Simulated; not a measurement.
# PbHgW6, PBE: a self-consistent calculation at fixed positions

Program: an electronic-structure code (development build), plane waves with its own PAW datasets. The cell is a known structure type with other elements put in, at an estimated volume. It was generated, and needn't be a real material.

## Input

Lengths are in Å, energies in eV and positions fractional. Keys for the starting density, mixing and convergence are left out.

```yaml
crystal:
  lattice:
    - [2.96090694, 5.12843832, 0.0]
    - [-2.96090694, 5.12843832, 0.0]
    - [0.0, -3.41895553, 5.30425106]
  atoms:
    - { symbol: Pb, position: [0.5, 0.5, 0.5] }
    - { symbol: Hg, position: [0.0, 0.0, 0.0] }
    - { symbol: W, position: [0.239, 0.619, 0.76] }
    - { symbol: W, position: [0.902, 0.239, 0.76] }
    - { symbol: W, position: [0.619, 0.902, 0.76] }
    - { symbol: W, position: [0.761, 0.381, 0.24] }
    - { symbol: W, position: [0.098, 0.761, 0.24] }
    - { symbol: W, position: [0.381, 0.098, 0.24] }
kpoints:
  mp_grid: { grid: [4, 4, 4], shift: [0.0, 0.0, 0.0] }
magnetization:
  spin_polarized: false
scf:
  occupations: { method: fermi_dirac }
  lower_state_search: "off"
hamiltonian:
  pseudopotentials: { kind: paw }
  xc: pbe
basis:
  ecutwfc: 420
```

## Result

- Free energy: -87994.5945 eV per cell, -10999.3243 eV per atom (its zero depends on the PAW datasets)
- Energy extrapolated to zero smearing: -87994.4682 eV per cell
- Valence electrons: 118
- k-points at the start of the run: 14
- Spin: not polarised

Electrons near each atom are the smooth valence density's integral over a sphere (radii in Å: Pb 1.40, Hg 1.40, W 1.40). The spheres may overlap, only waves up to 11 Å⁻¹ are summed, and the values aren't ionic charges.

| Atom | Electrons |
|---|---|
| Pb 1 | 13.52 |
| Hg 2 | 20.94 |
| W 3 | 12.58 |
| W 4 | 12.58 |
| W 5 | 12.58 |
| W 6 | 12.58 |
| W 7 | 12.58 |
| W 8 | 12.58 |

Long-wave Fourier components of the smooth valence density, as its integral over the cell times exp(-iG·r), in electrons:

| h k l | d, Å | Re | Im |
|---|---|---|---|
| 0 0 1 | 5.304 | 9.95 | 0.00 |
| 0 1 0 | 4.881 | 8.93 | 0.00 |
| 1 0 0 | 4.881 | 8.93 | 0.00 |
| 1 1 -1 | 4.881 | 8.93 | 0.00 |
| 0 1 -1 | 4.311 | 31.0 | 0.00 |
| 1 0 -1 | 4.311 | 31.0 | 0.00 |
| 1 1 0 | 4.311 | 31.0 | 0.00 |
| 0 1 1 | 3.143 | 16.7 | 0.00 |
| 1 0 1 | 3.143 | 16.7 | 0.00 |
| 1 1 -2 | 3.143 | 16.7 | 0.00 |
| 1 2 -1 | 2.961 | -1.21 | 0.00 |
| 1 -1 0 | 2.961 | -1.21 | 0.00 |
| 2 1 -1 | 2.961 | -1.21 | 0.00 |
| 0 1 -2 | 2.704 | 3.10 | 0.00 |

This state isn't known to be the ground state.
